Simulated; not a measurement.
# Be4As2, r2SCAN: a self-consistent calculation at fixed positions

Program: an electronic-structure code (development build), plane waves with its own PAW datasets. The cell is a known structure type with other elements put in, at an estimated volume. It was generated, and needn't be a real material.

## Input

Lengths are in Å, energies in eV and positions fractional. Keys for the starting density, mixing and convergence are left out.

```yaml
crystal:
  lattice:
    - [3.339438, 0.0, 0.0]
    - [0.0, 3.339438, 0.0]
    - [0.0, 0.0, 5.897167]
  atoms:
    - { symbol: Be, position: [0.0, 0.0, 0.0] }
    - { symbol: Be, position: [0.5, 0.5, 0.0] }
    - { symbol: Be, position: [0.5, 0.0, 0.675] }
    - { symbol: Be, position: [0.0, 0.5, 0.325] }
    - { symbol: As, position: [0.5, 0.0, 0.275] }
    - { symbol: As, position: [0.0, 0.5, 0.725] }
kpoints:
  mp_grid: { grid: [5, 5, 3], shift: [0.0, 0.0, 0.0] }
magnetization:
  spin_polarized: false
scf:
  occupations: { method: fermi_dirac }
  lower_state_search: "off"
hamiltonian:
  pseudopotentials: { kind: paw }
  xc: r2scan
basis:
  ecutwfc: 500
```

## Result

- Free energy: -10100.2393 eV per cell, -1683.3732 eV per atom (its zero depends on the PAW datasets)
- Energy extrapolated to zero smearing: -10100.2199 eV per cell
- Valence electrons: 38
- k-points at the start of the run: 12
- Spin: not polarised

Electrons near each atom are the smooth valence density's integral over a sphere (radii in Å: Be 1.31, As 1.40). The spheres may overlap, only waves up to 11 Å⁻¹ are summed, and the values aren't ionic charges.

| Atom | Electrons |
|---|---|
| Be 1 | 2.25 |
| Be 2 | 2.25 |
| Be 3 | 2.06 |
| Be 4 | 2.06 |
| As 5 | 14.60 |
| As 6 | 14.60 |

Long-wave Fourier components of the smooth valence density, as its integral over the cell times exp(-iG·r), in electrons:

| h k l | d, Å | Re | Im |
|---|---|---|---|
| 0 0 1 | 5.897 | -2.56 | 0.00 |
| 0 0 2 | 2.949 | -18.6 | 0.00 |
| 0 1 1 | 2.906 | 0.00 | -18.6 |
| 0 1 -1 | 2.906 | 0.00 | 18.6 |
| 1 0 1 | 2.906 | 0.00 | 18.6 |
| 1 0 -1 | 2.906 | 0.00 | -18.6 |
| 1 1 0 | 2.361 | -16.8 | 0.00 |
| 1 -1 0 | 2.361 | -16.8 | 0.00 |
| 0 1 2 | 2.210 | 0.00 | 4.77 |
| 0 1 -2 | 2.210 | 0.00 | -4.77 |
| 1 0 2 | 2.210 | 0.00 | -4.77 |
| 1 0 -2 | 2.210 | 0.00 | 4.77 |
| 1 1 1 | 2.192 | 2.75 | 0.00 |
| 1 1 -1 | 2.192 | 2.75 | 0.00 |

This state isn't known to be the ground state.
